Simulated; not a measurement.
# WBa2ZnO6, PBE: a self-consistent calculation at fixed positions

Program: an electronic-structure code (development build), plane waves with its own PAW datasets. The cell is disordered. It was generated, and needn't be a real material.

## Input

Lengths are in Å, energies in eV and positions fractional. Keys for the starting density, mixing and convergence are left out.

```yaml
crystal:
  lattice:
    - [5.224037, 0.604813, -1.077972]
    - [-0.59935, 4.718729, 0.182397]
    - [-0.055569, 0.014258, 5.476087]
  atoms:
    - { symbol: W, position: [0.100997, 0.780127, 0.625979] }
    - { symbol: Ba, position: [0.88165, 0.104429, 0.003949] }
    - { symbol: Ba, position: [0.598934, 0.598241, 0.270799] }
    - { symbol: Zn, position: [0.278653, 0.299565, 0.782182] }
    - { symbol: O, position: [0.147474, 0.544565, 0.052961] }
    - { symbol: O, position: [0.46335, 0.016052, 0.637792] }
    - { symbol: O, position: [0.863976, 0.61032, 0.883288] }
    - { symbol: O, position: [0.214798, 0.432436, 0.426443] }
    - { symbol: O, position: [0.593014, 0.406592, 0.69047] }
    - { symbol: O, position: [0.236132, 0.100626, 0.385492] }
kpoints:
  mp_grid: { grid: [4, 4, 4], shift: [0.5, 0.0, 0.5] }
magnetization:
  spin_polarized: false
scf:
  occupations: { method: fermi_dirac, width: 0.0144 }
  lower_state_search: "off"
hamiltonian:
  pseudopotentials: { kind: paw }
  xc: pbe
basis:
  ecutwfc: 420
```

## Result

- Free energy: -28991.5887 eV per cell, -2899.1589 eV per atom (its zero depends on the PAW datasets)
- Energy extrapolated to zero smearing: -28991.5865 eV per cell
- Valence electrons: 82
- k-points at the start of the run: 32
- Spin: not polarised

Electrons near each atom are the smooth valence density's integral over a sphere (radii in Å: W 1.40, Ba 1.40, Zn 1.40, O 0.95). The spheres may overlap, only waves up to 11 Å⁻¹ are summed, and the values aren't ionic charges.

| Atom | Electrons |
|---|---|
| W 1 | 12.37 |
| Ba 2 | 7.64 |
| Ba 3 | 7.53 |
| Zn 4 | 12.20 |
| O 5 | 5.59 |
| O 6 | 5.56 |
| O 7 | 5.61 |
| O 8 | 5.64 |
| O 9 | 5.62 |
| O 10 | 5.59 |

Long-wave Fourier components of the smooth valence density, as its integral over the cell times exp(-iG·r), in electrons:

| h k l | d, Å | Re | Im |
|---|---|---|---|
| 0 0 1 | 5.350 | -5.06 | 16.5 |
| 1 0 0 | 5.248 | 5.22 | -17.4 |
| 0 1 0 | 4.756 | -10.2 | -3.45 |
| 1 0 -1 | 4.214 | 2.25 | 11.6 |
| 0 1 1 | 3.626 | -1.58 | -1.85 |
| 1 -1 0 | 3.541 | 8.31 | -8.71 |
| 1 1 0 | 3.507 | -7.24 | 9.11 |
| 0 1 -1 | 3.487 | -8.95 | -2.38 |
| 1 0 1 | 3.406 | 11.0 | 10.1 |
| 1 -1 -1 | 3.217 | -12.9 | 9.91 |
| 1 1 -1 | 3.095 | 8.08 | 4.73 |
| 1 1 1 | 2.794 | -9.94 | -2.12 |
| 1 -1 1 | 2.745 | 10.8 | 7.68 |
| 0 0 2 | 2.675 | -4.42 | -0.79 |

This state isn't known to be the ground state.
